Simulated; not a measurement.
# Cl8Tl2PdAu2Br, r2SCAN: a self-consistent calculation at fixed positions

Program: an electronic-structure code (development build), plane waves with its own PAW datasets. The cell is a crystal's, with a point defect. It was generated, and needn't be a real material.

## Input

Lengths are in Å, energies in eV and positions fractional. Keys for the starting density, mixing and convergence are left out.

```yaml
crystal:
  lattice:
    - [5.986485, 3.481701, -0.268573]
    - [5.868985, -3.283342, -0.112968]
    - [3.676847, 0.269189, -9.895824]
  atoms:
    - { symbol: Cl, position: [0.894782, 0.940511, 0.710501] }
    - { symbol: Cl, position: [0.095989, 0.021171, 0.317007] }
    - { symbol: Tl, position: [0.458054, 0.396785, 0.839061] }
    - { symbol: Tl, position: [0.563224, 0.588072, 0.17581] }
    - { symbol: Pd, position: [0.028875, 0.997094, 0.995047] }
    - { symbol: Cl, position: [0.36823, 0.343493, 0.495456] }
    - { symbol: Cl, position: [0.602497, 0.643935, 0.512458] }
    - { symbol: Au, position: [0.107104, 0.177536, 0.568003] }
    - { symbol: Au, position: [0.848648, 0.895547, 0.383745] }
    - { symbol: Cl, position: [0.838357, 0.388141, 0.872424] }
    - { symbol: Cl, position: [0.611064, 0.102384, 0.13277] }
    - { symbol: Cl, position: [0.102031, 0.639062, 0.120991] }
    - { symbol: Cl, position: [0.36522, 0.976089, 0.876868] }
    - { symbol: Br, position: [0.859145, 0.515041, 0.336174] }
kpoints:
  mp_grid: { grid: [3, 3, 2], shift: [0.5, 0.0, 0.0] }
magnetization:
  spin_polarized: false
scf:
  occupations: { method: cold, width: 0.0871 }
  lower_state_search: "off"
hamiltonian:
  pseudopotentials: { kind: paw }
  xc: r2scan
basis:
  ecutwfc: 500
```

## Result

- Free energy: -67695.1368 eV per cell, -4835.3669 eV per atom (its zero depends on the PAW datasets)
- Energy extrapolated to zero smearing: -67695.1369 eV per cell
- Valence electrons: 145
- k-points at the start of the run: 10
- Spin: not polarised

Electrons near each atom are the smooth valence density's integral over a sphere (radii in Å: Cl 1.28, Tl 1.40, Pd 1.40, Au 1.40, Br 1.40). The spheres may overlap, only waves up to 11 Å⁻¹ are summed, and the values aren't ionic charges.

| Atom | Electrons |
|---|---|
| Cl 1 | 6.13 |
| Cl 2 | 6.39 |
| Tl 3 | 11.12 |
| Tl 4 | 11.14 |
| Pd 5 | 17.32 |
| Cl 6 | 6.18 |
| Cl 7 | 6.23 |
| Au 8 | 17.67 |
| Au 9 | 17.89 |
| Cl 10 | 6.18 |
| Cl 11 | 6.15 |
| Cl 12 | 6.29 |
| Cl 13 | 6.27 |
| Br 14 | 6.24 |

Long-wave Fourier components of the smooth valence density, as its integral over the cell times exp(-iG·r), in electrons:

| h k l | d, Å | Re | Im |
|---|---|---|---|
| 0 0 1 | 9.765 | -3.13 | -9.25 |
| 1 1 1 | 5.814 | 30.9 | 4.38 |
| 1 0 0 | 5.796 | 21.6 | 5.98 |
| 0 1 0 | 5.714 | 20.0 | -5.75 |
| 1 0 1 | 5.598 | 5.93 | -7.12 |
| 1 1 0 | 5.490 | 21.9 | -4.01 |
| 0 1 1 | 5.317 | 20.5 | 4.03 |
| 0 0 2 | 4.883 | 16.4 | 10.8 |
| 0 1 -1 | 4.620 | -22.7 | 4.27 |
| 1 1 2 | 4.614 | -11.0 | -7.71 |
| 1 0 -1 | 4.536 | -23.2 | 0.12 |
| 1 0 2 | 4.263 | 4.47 | -9.58 |
| 1 1 -1 | 4.161 | 13.4 | 1.65 |
| 0 1 2 | 4.045 | 10.8 | -3.43 |

This state isn't known to be the ground state.
